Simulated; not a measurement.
# Li3In2Ca2Zn2Sn2, a composed functional: a self-consistent calculation at fixed positions

Program: an electronic-structure code (development build), plane waves with its own PAW datasets. The cell is a stack of two films. It was generated, and needn't be a real material.

## Input

Lengths are in Å, energies in eV and positions fractional. Keys for the starting density, mixing and convergence are left out.

```yaml
crystal:
  lattice:
    - [4.784578, -0.059844, 0.094286]
    - [-2.334167, -4.635698, -0.06941]
    - [0.233544, 0.05679, 12.023389]
  atoms:
    - { symbol: Li, position: [0.437125, 0.430565, 0.343114] }
    - { symbol: Li, position: [0.990253, 0.506177, 0.189021] }
    - { symbol: Li, position: [0.275203, 0.09692, 0.129241] }
    - { symbol: In, position: [0.543747, 0.620864, 0.034553] }
    - { symbol: In, position: [0.700408, 0.941431, 0.262698] }
    - { symbol: Ca, position: [0.065698, 0.464317, 0.714648] }
    - { symbol: Ca, position: [0.043713, 0.442438, 0.455484] }
    - { symbol: Zn, position: [0.700169, 0.760829, 0.618293] }
    - { symbol: Zn, position: [0.341268, 0.039337, 0.913224] }
    - { symbol: Sn, position: [0.706354, 0.737834, 0.855472] }
    - { symbol: Sn, position: [0.340825, 0.080829, 0.582387] }
kpoints:
  mp_grid: { grid: [4, 4, 2], shift: [0.5, 0.5, 0.5] }
magnetization:
  spin_polarized: false
scf:
  occupations: { method: fermi_dirac, width: 0.1177 }
  lower_state_search: "off"
hamiltonian:
  pseudopotentials: { kind: paw }
  xc: { exchange: pbe, correlation: pbe }
basis:
  ecutwfc: 420
```

## Result

- Free energy: -34128.7705 eV per cell, -3102.6155 eV per atom (its zero depends on the PAW datasets)
- Energy extrapolated to zero smearing: -34128.6465 eV per cell
- Valence electrons: 107
- k-points at the start of the run: 16
- Spin: not polarised

Electrons near each atom are the smooth valence density's integral over a sphere (radii in Å: Li 1.40, In 1.40, Ca 1.40, Zn 1.40, Sn 1.40). The spheres may overlap, only waves up to 11 Å⁻¹ are summed, and the values aren't ionic charges.

| Atom | Electrons |
|---|---|
| Li 1 | 2.76 |
| Li 2 | 2.60 |
| Li 3 | 2.65 |
| In 4 | 11.72 |
| In 5 | 11.44 |
| Ca 6 | 8.47 |
| Ca 7 | 8.48 |
| Zn 8 | 11.14 |
| Zn 9 | 11.01 |
| Sn 10 | 12.53 |
| Sn 11 | 12.24 |

Long-wave Fourier components of the smooth valence density, as its integral over the cell times exp(-iG·r), in electrons:

| h k l | d, Å | Re | Im |
|---|---|---|---|
| 0 0 1 | 12.016 | -0.61 | 15.6 |
| 0 0 2 | 6.008 | 4.75 | -3.92 |
| 0 1 0 | 4.664 | 4.66 | 17.3 |
| 0 1 -1 | 4.363 | 8.15 | 11.0 |
| 0 1 1 | 4.333 | -5.92 | 9.44 |
| 1 0 0 | 4.299 | -16.1 | 6.54 |
| 1 -1 0 | 4.212 | 14.2 | 6.16 |
| 1 0 1 | 4.088 | -9.84 | 2.39 |
| 1 -1 1 | 4.024 | 22.2 | 2.19 |
| 1 0 -1 | 4.009 | -17.8 | 3.44 |
| 0 0 3 | 4.005 | 3.81 | 23.5 |
| 1 -1 -1 | 3.927 | -0.99 | -8.43 |
| 0 1 -2 | 3.703 | -2.87 | -4.09 |
| 0 1 2 | 3.666 | -2.23 | -1.80 |

This state isn't known to be the ground state.
